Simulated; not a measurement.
# Cr4O6, r2SCAN +U: a self-consistent calculation at fixed positions

Program: an electronic-structure code (development build), plane waves with its own PAW datasets. The cell matches entry 1011067 of the Crystallography Open Database, at 1.000 times its volume per atom.

## Input

Lengths are in Å, energies in eV and positions fractional. Keys for the starting density, mixing and convergence are left out.

```yaml
crystal:
  lattice:
    - [5.35, 0.0, 0.0]
    - [3.06863, 4.38246, 0.0]
    - [3.06863, 1.59743, 4.08096]
  atoms:
    - { symbol: Cr, position: [0.1, 0.1, 0.1], spin: 3.0 }
    - { symbol: Cr, position: [0.4, 0.4, 0.4], spin: -3.0 }
    - { symbol: Cr, position: [0.9, 0.9, 0.9], spin: 3.0 }
    - { symbol: Cr, position: [0.6, 0.6, 0.6], spin: -3.0 }
    - { symbol: O, position: [0.7, 0.8, 0.25], spin: 0.0 }
    - { symbol: O, position: [0.25, 0.7, 0.8], spin: 0.0 }
    - { symbol: O, position: [0.8, 0.25, 0.7], spin: 0.0 }
    - { symbol: O, position: [0.3, 0.2, 0.75], spin: 0.0 }
    - { symbol: O, position: [0.75, 0.3, 0.2], spin: 0.0 }
    - { symbol: O, position: [0.2, 0.75, 0.3], spin: 0.0 }
kpoints:
  mp_grid: { grid: [5, 5, 5], shift: [0.5, 0.5, 0.5] }
magnetization:
  spin_polarized: true
scf:
  occupations: { method: fermi_dirac }
hamiltonian:
  pseudopotentials: { kind: paw }
  xc: r2scan
  hubbard:
    projectors: all-electron-ortho-atomic
    sites: [{ species: Cr, l: d, u_eff: 6.41 }]
basis:
  ecutwfc: 500
```

## Result

- Free energy: -16893.0711 eV per cell, -1689.3071 eV per atom (its zero depends on the PAW datasets)
- Energy extrapolated to zero smearing: -16893.0711 eV per cell
- Valence electrons: 92
- k-points at the start of the run: 23
- Spin: collinear
- Total spin moment of the cell: about 0.0 μB

Electrons near each atom are the smooth valence density's integral over a sphere (radii in Å: Cr 1.40, O 0.95). The spheres may overlap, only waves up to 11 Å⁻¹ are summed, and the values aren't ionic charges. The spin moments are the program's own, from other spheres that don't overlap.

| Atom | Electrons | Spin moment, μB |
|---|---|---|
| Cr 1 | 18.82 | 1.51 |
| Cr 2 | 18.82 | -1.51 |
| Cr 3 | 18.82 | 1.51 |
| Cr 4 | 18.82 | -1.51 |
| O 5 | 6.63 | 0.00 |
| O 6 | 6.63 | 0.00 |
| O 7 | 6.63 | 0.00 |
| O 8 | 6.63 | 0.00 |
| O 9 | 6.63 | 0.00 |
| O 10 | 6.63 | 0.00 |

Long-wave Fourier components of the smooth valence density, as its integral over the cell times exp(-iG·r), in electrons:

| h k l | d, Å | Re | Im |
|---|---|---|---|
| 0 1 1 | 3.620 | 21.9 | 0.00 |
| 1 0 1 | 3.620 | 21.9 | 0.00 |
| 1 1 0 | 3.620 | 21.9 | 0.00 |
| 1 2 1 | 2.659 | -35.4 | 0.00 |
| 1 1 2 | 2.659 | -35.4 | 0.00 |
| 2 1 1 | 2.659 | -35.4 | 0.00 |
| 1 0 -1 | 2.470 | 24.2 | 0.00 |
| 1 -1 0 | 2.470 | 24.2 | 0.00 |
| 0 1 -1 | 2.470 | 24.2 | 0.00 |
| 2 2 2 | 2.263 | -45.9 | 0.00 |
| 0 1 2 | 2.168 | -8.44 | 0.00 |
| 0 2 1 | 2.168 | 8.44 | 0.00 |
| 1 0 2 | 2.168 | 8.44 | 0.00 |
| 1 2 0 | 2.168 | -8.44 | 0.00 |

A later search on this cell and these settings reached a lower state, so the state above isn't the ground state.
